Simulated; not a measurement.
# Nd8Er4, a composed functional: a self-consistent calculation at fixed positions

Program: an electronic-structure code (development build), plane waves with its own PAW datasets. The cell is disordered. It was generated, and needn't be a real material.

## Input

Lengths are in Å, energies in eV and positions fractional. Keys for the starting density, mixing and convergence are left out.

```yaml
crystal:
  lattice:
    - [7.179577, -0.756277, 1.30004]
    - [0.482899, 6.923032, 0.468666]
    - [0.700686, -0.180888, 6.871477]
  atoms:
    - { symbol: Nd, position: [0.760262, 0.607853, 0.359798] }
    - { symbol: Nd, position: [0.872, 0.102552, 0.03444] }
    - { symbol: Nd, position: [0.989165, 0.812455, 0.694287] }
    - { symbol: Nd, position: [0.7314, 0.204885, 0.595734] }
    - { symbol: Nd, position: [0.584137, 0.747388, 0.990645] }
    - { symbol: Nd, position: [0.133189, 0.106937, 0.323325] }
    - { symbol: Nd, position: [0.326848, 0.033727, 0.833327] }
    - { symbol: Nd, position: [0.367383, 0.384967, 0.521269] }
    - { symbol: Er, position: [0.10927, 0.480701, 0.933514] }
    - { symbol: Er, position: [0.502414, 0.312097, 0.070054] }
    - { symbol: Er, position: [0.501247, 0.951704, 0.388309] }
    - { symbol: Er, position: [0.18978, 0.670866, 0.281592] }
kpoints:
  mp_grid: { grid: [3, 3, 3], shift: [0.5, 0.5, 0.0] }
magnetization:
  spin_polarized: false
scf:
  occupations: { method: fermi_dirac }
  lower_state_search: "off"
hamiltonian:
  pseudopotentials: { kind: paw }
  xc: { exchange: { rpw86: 0.4, b88: 0.6 }, correlation: pbesol }
basis:
  ecutwfc: 420
```

## Result

- Free energy: -107626.2932 eV per cell, -8968.8578 eV per atom (its zero depends on the PAW datasets)
- Energy extrapolated to zero smearing: -107623.8085 eV per cell
- Valence electrons: 200
- k-points at the start of the run: 14
- Spin: not polarised

Electrons near each atom are the smooth valence density's integral over a sphere (radii in Å: Nd 1.40, Er 1.40). The spheres may overlap, only waves up to 11 Å⁻¹ are summed, and the values aren't ionic charges.

| Atom | Electrons |
|---|---|
| Nd 1 | 11.72 |
| Nd 2 | 11.79 |
| Nd 3 | 11.81 |
| Nd 4 | 11.77 |
| Nd 5 | 11.79 |
| Nd 6 | 11.86 |
| Nd 7 | 11.83 |
| Nd 8 | 11.85 |
| Er 9 | 20.17 |
| Er 10 | 20.27 |
| Er 11 | 20.33 |
| Er 12 | 20.31 |

Long-wave Fourier components of the smooth valence density, as its integral over the cell times exp(-iG·r), in electrons:

| h k l | d, Å | Re | Im |
|---|---|---|---|
| 1 0 0 | 7.041 | -13.6 | -20.0 |
| 0 1 0 | 6.943 | 2.11 | -3.40 |
| 0 0 1 | 6.626 | 8.07 | -24.8 |
| 1 0 1 | 5.683 | -1.40 | 10.9 |
| 1 -1 0 | 5.039 | -17.3 | -3.47 |
| 0 1 1 | 4.935 | -6.62 | -8.32 |
| 1 1 0 | 4.853 | -9.01 | 26.5 |
| 0 1 -1 | 4.663 | -26.2 | -14.1 |
| 1 1 1 | 4.438 | -5.44 | 2.69 |
| 1 -1 1 | 4.359 | 7.50 | 16.7 |
| 1 0 -1 | 4.266 | 12.4 | -17.0 |
| 1 -1 -1 | 3.735 | 3.37 | 3.42 |
| 2 0 1 | 3.547 | 2.86 | -10.5 |
| 1 1 -1 | 3.543 | 3.99 | 12.4 |

This state isn't known to be the ground state.
